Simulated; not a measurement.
# Ba2ZnN2, PBEsol: a self-consistent calculation at fixed positions

Program: an electronic-structure code (development build), plane waves with its own PAW datasets. The cell matches entry 1005020 of the Crystallography Open Database, at 1.035 times its volume per atom.

## Input

Lengths are in Å, energies in eV and positions fractional. Keys for the starting density, mixing and convergence are left out.

```yaml
crystal:
  lattice:
    - [0.0, 4.199662, 0.0]
    - [4.199662, 0.0, 0.0]
    - [2.099831, 2.099831, -6.602431]
  atoms:
    - { symbol: Ba, position: [0.3443, 0.3443, 0.3114] }
    - { symbol: Ba, position: [0.6557, 0.6557, 0.6886] }
    - { symbol: Zn, position: [0.0, 0.0, 0.0] }
    - { symbol: "N", position: [0.1411, 0.1411, 0.7178] }
    - { symbol: "N", position: [0.8589, 0.8589, 0.2822] }
kpoints:
  mp_grid: { grid: [5, 5, 3], shift: [0.0, 0.0, 0.5] }
magnetization:
  spin_polarized: false
scf:
  occupations: { method: fermi_dirac }
  lower_state_search: "off"
hamiltonian:
  pseudopotentials: { kind: paw }
  xc: pbesol
basis:
  ecutwfc: 420
```

## Result

- Free energy: -15765.6087 eV per cell, -3153.1217 eV per atom (its zero depends on the PAW datasets)
- Energy extrapolated to zero smearing: -15765.6055 eV per cell
- Valence electrons: 42
- k-points at the start of the run: 24
- Spin: not polarised

Electrons near each atom are the smooth valence density's integral over a sphere (radii in Å: Ba 1.40, Zn 1.40, N 1.02). The spheres may overlap, only waves up to 11 Å⁻¹ are summed, and the values aren't ionic charges.

| Atom | Electrons |
|---|---|
| Ba 1 | 7.39 |
| Ba 2 | 7.39 |
| Zn 3 | 11.89 |
| N 4 | 4.67 |
| N 5 | 4.67 |

Long-wave Fourier components of the smooth valence density, as its integral over the cell times exp(-iG·r), in electrons:

| h k l | d, Å | Re | Im |
|---|---|---|---|
| 0 0 1 | 6.602 | 3.15 | 0.00 |
| 0 1 0 | 4.002 | 9.14 | 0.00 |
| 0 1 1 | 4.002 | 9.14 | 0.00 |
| 1 0 0 | 4.002 | 9.14 | 0.00 |
| 1 0 1 | 4.002 | 9.14 | 0.00 |
| 0 0 2 | 3.301 | -4.26 | 0.00 |
| 0 1 2 | 3.038 | 9.10 | 0.00 |
| 0 1 -1 | 3.038 | 9.10 | 0.00 |
| 1 0 2 | 3.038 | 9.10 | 0.00 |
| 1 0 -1 | 3.038 | 9.10 | 0.00 |
| 1 1 1 | 2.970 | 21.9 | 0.00 |
| 1 -1 0 | 2.970 | 21.9 | 0.00 |
| 1 1 0 | 2.708 | 4.46 | 0.00 |
| 1 1 2 | 2.708 | 4.46 | 0.00 |

This state isn't known to be the ground state.
